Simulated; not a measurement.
# Cl12Ir4, BLYP: a self-consistent calculation at fixed positions

Program: an electronic-structure code (development build), plane waves with its own PAW datasets. The cell is disordered. It was generated, and needn't be a real material.

## Input

Lengths are in Å, energies in eV and positions fractional. Keys for the starting density, mixing and convergence are left out.

```yaml
crystal:
  lattice:
    - [7.886914, -0.665022, -0.01194]
    - [-0.472683, 6.087045, 0.669285]
    - [-0.357645, -1.72077, 7.680687]
  atoms:
    - { symbol: Cl, position: [0.012155, 0.167837, 0.180695] }
    - { symbol: Cl, position: [0.593543, 0.460494, 0.223788] }
    - { symbol: Cl, position: [0.923051, 0.56692, 0.124351] }
    - { symbol: Cl, position: [0.198076, 0.663189, 0.775674] }
    - { symbol: Cl, position: [0.934282, 0.871492, 0.893834] }
    - { symbol: Cl, position: [0.730943, 0.90746, 0.615051] }
    - { symbol: Cl, position: [0.320492, 0.640941, 0.413184] }
    - { symbol: Cl, position: [0.251387, 0.488353, 0.074739] }
    - { symbol: Ir, position: [0.564886, 0.638874, 0.881997] }
    - { symbol: Ir, position: [0.652962, 0.962972, 0.247385] }
    - { symbol: Ir, position: [0.050598, 0.231778, 0.565517] }
    - { symbol: Ir, position: [0.47166, 0.26319, 0.543895] }
    - { symbol: Cl, position: [0.260507, 0.112561, 0.85831] }
    - { symbol: Cl, position: [0.996641, 0.736082, 0.459297] }
    - { symbol: Cl, position: [0.793927, 0.288905, 0.838067] }
    - { symbol: Cl, position: [0.276796, 0.934454, 0.161906] }
kpoints:
  mp_grid: { grid: [3, 3, 3], shift: [0.0, 0.5, 0.5] }
magnetization:
  spin_polarized: false
scf:
  occupations: { method: fermi_dirac }
  lower_state_search: "off"
hamiltonian:
  pseudopotentials: { kind: paw }
  xc: blyp
basis:
  ecutwfc: 420
```

## Result

- Free energy: -60837.4486 eV per cell, -3802.3405 eV per atom (its zero depends on the PAW datasets)
- Energy extrapolated to zero smearing: -60836.8789 eV per cell
- Valence electrons: 152
- k-points at the start of the run: 14
- Spin: not polarised

Electrons near each atom are the smooth valence density's integral over a sphere (radii in Å: Cl 1.28, Ir 1.40). The spheres may overlap, only waves up to 11 Å⁻¹ are summed, and the values aren't ionic charges.

| Atom | Electrons |
|---|---|
| Cl 1 | 6.00 |
| Cl 2 | 6.00 |
| Cl 3 | 5.99 |
| Cl 4 | 6.00 |
| Cl 5 | 6.03 |
| Cl 6 | 6.00 |
| Cl 7 | 5.99 |
| Cl 8 | 6.00 |
| Ir 9 | 15.21 |
| Ir 10 | 15.21 |
| Ir 11 | 15.19 |
| Ir 12 | 15.20 |
| Cl 13 | 6.00 |
| Cl 14 | 6.00 |
| Cl 15 | 6.00 |
| Cl 16 | 6.02 |

Long-wave Fourier components of the smooth valence density, as its integral over the cell times exp(-iG·r), in electrons:

| h k l | d, Å | Re | Im |
|---|---|---|---|
| 0 0 1 | 7.826 | -3.35 | 0.51 |
| 1 0 0 | 7.804 | -6.23 | 1.71 |
| 0 1 0 | 6.024 | 1.38 | -3.36 |
| 1 0 -1 | 5.659 | -6.85 | 2.24 |
| 1 0 1 | 5.402 | 2.81 | 8.54 |
| 1 -1 0 | 5.199 | 14.7 | 14.5 |
| 0 1 -1 | 5.057 | -12.3 | 29.4 |
| 0 1 1 | 4.533 | -2.77 | 12.6 |
| 1 -1 1 | 4.470 | 5.31 | 13.1 |
| 1 1 0 | 4.430 | -0.15 | 2.56 |
| 1 -1 -1 | 4.204 | -2.76 | -12.4 |
| 1 1 -1 | 4.049 | -2.84 | -24.5 |
| 0 0 2 | 3.913 | 1.28 | -4.60 |
| 2 0 0 | 3.902 | 13.4 | -16.3 |

This state isn't known to be the ground state.
